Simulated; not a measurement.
# BeN7Te8, PBE: a self-consistent calculation at fixed positions

Program: an electronic-structure code (development build), plane waves with its own PAW datasets. The cell is a crystal's, with a point defect. It was generated, and needn't be a real material.

## Input

Lengths are in Å, energies in eV and positions fractional. Keys for the starting density, mixing and convergence are left out.

```yaml
crystal:
  lattice:
    - [5.339363, 5.363475, -0.214342]
    - [5.240319, -5.265246, 0.084694]
    - [1.907928, 0.209094, -6.739987]
  atoms:
    - { symbol: Be, position: [0.397069, 0.000809, 0.773185] }
    - { symbol: "N", position: [0.006663, 0.604655, 0.730821] }
    - { symbol: "N", position: [0.602486, 0.002277, 0.220304] }
    - { symbol: "N", position: [0.995286, 0.392123, 0.272317] }
    - { symbol: "N", position: [0.993158, 0.00364, 0.752627] }
    - { symbol: "N", position: [0.003289, 0.994763, 0.253674] }
    - { symbol: "N", position: [0.399223, 0.592992, 0.74942] }
    - { symbol: "N", position: [0.584825, 0.404005, 0.252181] }
    - { symbol: Te, position: [0.241642, 0.035185, 0.576856] }
    - { symbol: Te, position: [0.967787, 0.765206, 0.920338] }
    - { symbol: Te, position: [0.767438, 0.960824, 0.402123] }
    - { symbol: Te, position: [0.031131, 0.236032, 0.084452] }
    - { symbol: Te, position: [0.356246, 0.754893, 0.937994] }
    - { symbol: Te, position: [0.243371, 0.631434, 0.559735] }
    - { symbol: Te, position: [0.631626, 0.240906, 0.057173] }
    - { symbol: Te, position: [0.751554, 0.348171, 0.448507] }
kpoints:
  mp_grid: { grid: [3, 3, 3], shift: [0.5, 0.5, 0.0] }
magnetization:
  spin_polarized: false
scf:
  occupations: { method: fermi_dirac, width: 0.0397 }
  lower_state_search: "off"
hamiltonian:
  pseudopotentials: { kind: paw }
  xc: pbe
basis:
  ecutwfc: 420
```

## Result

- Free energy: -58602.4886 eV per cell, -3662.6555 eV per atom (its zero depends on the PAW datasets)
- Energy extrapolated to zero smearing: -58602.4723 eV per cell
- Valence electrons: 165
- k-points at the start of the run: 14
- Spin: not polarised

Electrons near each atom are the smooth valence density's integral over a sphere (radii in Å: Be 1.31, N 1.02, Te 1.40). The spheres may overlap, only waves up to 11 Å⁻¹ are summed, and the values aren't ionic charges.

| Atom | Electrons |
|---|---|
| Be 1 | 2.64 |
| N 2 | 5.01 |
| N 3 | 4.90 |
| N 4 | 4.98 |
| N 5 | 4.90 |
| N 6 | 5.03 |
| N 7 | 4.93 |
| N 8 | 4.80 |
| Te 9 | 14.44 |
| Te 10 | 14.51 |
| Te 11 | 14.58 |
| Te 12 | 14.53 |
| Te 13 | 14.56 |
| Te 14 | 14.45 |
| Te 15 | 14.43 |
| Te 16 | 14.28 |

Long-wave Fourier components of the smooth valence density, as its integral over the cell times exp(-iG·r), in electrons:

| h k l | d, Å | Re | Im |
|---|---|---|---|
| 1 0 0 | 7.342 | 18.4 | 0.65 |
| 0 1 0 | 7.326 | 14.2 | -0.87 |
| 0 0 1 | 6.708 | 0.03 | -3.92 |
| 1 0 1 | 5.693 | 38.5 | 2.91 |
| 0 1 1 | 5.415 | -37.7 | -4.07 |
| 1 -1 0 | 5.307 | -25.0 | 2.38 |
| 1 1 0 | 5.072 | 37.9 | 4.87 |
| 1 1 1 | 4.745 | -0.59 | 4.26 |
| 0 1 -1 | 4.583 | 33.1 | 6.66 |
| 1 0 -1 | 4.441 | -30.9 | -1.38 |
| 1 -1 1 | 4.281 | 12.2 | 0.84 |
| 1 -1 -1 | 4.053 | -12.1 | -0.39 |
| 2 0 0 | 3.671 | -6.66 | -1.90 |
| 0 2 0 | 3.663 | -10.5 | -0.36 |

This state isn't known to be the ground state.
